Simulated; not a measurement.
# Tb4Pd12, PBE: a self-consistent calculation at fixed positions

Program: an electronic-structure code (development build), plane waves with its own PAW datasets. The cell is a known structure type with other elements put in, then strained and with its atoms displaced. It was generated, and needn't be a real material.

## Input

Lengths are in Å, energies in eV and positions fractional. Keys for the starting density, mixing and convergence are left out.

```yaml
crystal:
  lattice:
    - [2.852488, 4.920806, 0.040614]
    - [-2.884963, 4.939555, 0.13586]
    - [-0.156735, 0.167664, 9.47115]
  atoms:
    - { symbol: Tb, position: [0.006588, 0.990872, 0.999386] }
    - { symbol: Tb, position: [0.993036, 0.00264, 0.499978] }
    - { symbol: Tb, position: [0.334869, 0.333847, 0.248027] }
    - { symbol: Tb, position: [0.668504, 0.65394, 0.74779] }
    - { symbol: Pd, position: [0.820929, 0.834332, 0.243604] }
    - { symbol: Pd, position: [0.161462, 0.658912, 0.741958] }
    - { symbol: Pd, position: [0.337878, 0.828956, 0.250652] }
    - { symbol: Pd, position: [0.178787, 0.15924, 0.755307] }
    - { symbol: Pd, position: [0.822868, 0.339084, 0.258814] }
    - { symbol: Pd, position: [0.664823, 0.163429, 0.760305] }
    - { symbol: Pd, position: [0.499505, 0.515969, 0.997428] }
    - { symbol: Pd, position: [0.506004, 0.009101, 0.49928] }
    - { symbol: Pd, position: [0.997179, 0.502802, 0.003764] }
    - { symbol: Pd, position: [0.491209, 0.501476, 0.499502] }
    - { symbol: Pd, position: [0.494441, 0.998731, 0.996599] }
    - { symbol: Pd, position: [0.002728, 0.502049, 0.494719] }
kpoints:
  mp_grid: { grid: [4, 4, 2], shift: [0.5, 0.5, 0.0] }
magnetization:
  spin_polarized: false
scf:
  occupations: { method: fermi_dirac }
  lower_state_search: "off"
hamiltonian:
  pseudopotentials: { kind: paw }
  xc: pbe
basis:
  ecutwfc: 420
```

## Result

- Free energy: -123439.3933 eV per cell, -7714.9621 eV per atom (its zero depends on the PAW datasets)
- Energy extrapolated to zero smearing: -123437.6554 eV per cell
- Valence electrons: 292
- k-points at the start of the run: 16
- Spin: not polarised

Electrons near each atom are the smooth valence density's integral over a sphere (radii in Å: Tb 1.40, Pd 1.40). The spheres may overlap, only waves up to 11 Å⁻¹ are summed, and the values aren't ionic charges.

| Atom | Electrons |
|---|---|
| Tb 1 | 17.10 |
| Tb 2 | 17.09 |
| Tb 3 | 17.11 |
| Tb 4 | 17.10 |
| Pd 5 | 17.38 |
| Pd 6 | 17.38 |
| Pd 7 | 17.38 |
| Pd 8 | 17.37 |
| Pd 9 | 17.39 |
| Pd 10 | 17.38 |
| Pd 11 | 17.39 |
| Pd 12 | 17.38 |
| Pd 13 | 17.37 |
| Pd 14 | 17.39 |
| Pd 15 | 17.41 |
| Pd 16 | 17.38 |

Long-wave Fourier components of the smooth valence density, as its integral over the cell times exp(-iG·r), in electrons:

| h k l | d, Å | Re | Im |
|---|---|---|---|
| 0 0 1 | 9.463 | 0.46 | -0.42 |
| 0 1 0 | 4.969 | -1.35 | 1.96 |
| 1 0 0 | 4.945 | -2.80 | 0.23 |
| 1 1 0 | 4.928 | -1.14 | 1.43 |
| 0 0 2 | 4.731 | 0.33 | 2.97 |
| 0 1 1 | 4.486 | 2.70 | 3.36 |
| 1 1 1 | 4.436 | -1.54 | -3.16 |
| 1 0 -1 | 4.402 | -2.12 | -1.10 |
| 1 0 1 | 4.363 | 0.66 | 0.04 |
| 0 1 -1 | 4.318 | 1.15 | 1.48 |
| 1 1 -1 | 4.309 | -0.47 | -3.59 |
| 0 1 2 | 3.509 | 6.55 | 2.87 |
| 1 1 2 | 3.475 | 3.71 | 1.98 |
| 1 0 -2 | 3.437 | 4.34 | 0.08 |

This state isn't known to be the ground state.
